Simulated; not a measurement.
# PtNiSe6, PBE: a self-consistent calculation at fixed positions

Program: an electronic-structure code (development build), plane waves with its own PAW datasets. The cell is a known structure type with other elements put in, at an estimated volume. It was generated, and needn't be a real material.

## Input

Lengths are in Å, energies in eV and positions fractional. Keys for the starting density, mixing and convergence are left out.

```yaml
crystal:
  lattice:
    - [6.258643, 0.0, 0.0]
    - [-3.129322, 5.420148, 0.0]
    - [0.0, -3.613428, 5.76212]
  atoms:
    - { symbol: Pt, position: [0.0, 0.0, 0.0] }
    - { symbol: Ni, position: [0.5, 0.0, 0.5] }
    - { symbol: Se, position: [0.236, 0.876, 0.751] }
    - { symbol: Se, position: [0.875, 0.111, 0.751] }
    - { symbol: Se, position: [0.64, 0.515, 0.751] }
    - { symbol: Se, position: [0.764, 0.124, 0.249] }
    - { symbol: Se, position: [0.125, 0.889, 0.249] }
    - { symbol: Se, position: [0.36, 0.485, 0.249] }
kpoints:
  mp_grid: { grid: [4, 4, 3], shift: [0.0, 0.0, 0.0] }
magnetization:
  spin_polarized: false
scf:
  occupations: { method: methfessel_paxton, width: 0.195 }
  lower_state_search: "off"
hamiltonian:
  pseudopotentials: { kind: paw }
  xc: pbe
basis:
  ecutwfc: 420
```

## Result

- Free energy: -51174.0165 eV per cell, -6396.7521 eV per atom (its zero depends on the PAW datasets)
- Energy extrapolated to zero smearing: -51174.0204 eV per cell
- Valence electrons: 132
- k-points at the start of the run: 26
- Spin: not polarised

Electrons near each atom are the smooth valence density's integral over a sphere (radii in Å: Pt 1.40, Ni 1.38, Se 1.40). The spheres may overlap, only waves up to 11 Å⁻¹ are summed, and the values aren't ionic charges.

| Atom | Electrons |
|---|---|
| Pt 1 | 17.55 |
| Ni 2 | 17.60 |
| Se 3 | 14.89 |
| Se 4 | 14.89 |
| Se 5 | 14.89 |
| Se 6 | 14.89 |
| Se 7 | 14.89 |
| Se 8 | 14.89 |

Long-wave Fourier components of the smooth valence density, as its integral over the cell times exp(-iG·r), in electrons:

| h k l | d, Å | Re | Im |
|---|---|---|---|
| 0 0 1 | 5.762 | -0.52 | 0.00 |
| 1 0 0 | 5.172 | 3.06 | 0.00 |
| 0 1 -1 | 5.172 | 3.07 | 0.00 |
| 1 -1 0 | 5.172 | 3.07 | 0.00 |
| 1 0 -1 | 4.592 | 42.5 | 0.00 |
| 1 -1 1 | 4.592 | 42.5 | 0.00 |
| 0 1 0 | 4.592 | 42.5 | 0.00 |
| 1 0 1 | 3.379 | 15.0 | 0.00 |
| 1 -1 -1 | 3.379 | 15.0 | 0.00 |
| 0 1 -2 | 3.379 | 15.0 | 0.00 |
| 2 -1 0 | 3.129 | -5.43 | 0.00 |
| 1 1 -1 | 3.129 | -5.44 | 0.00 |
| 1 -2 1 | 3.129 | -5.44 | 0.00 |
| 0 1 1 | 2.915 | -6.07 | 0.00 |

This state isn't known to be the ground state.
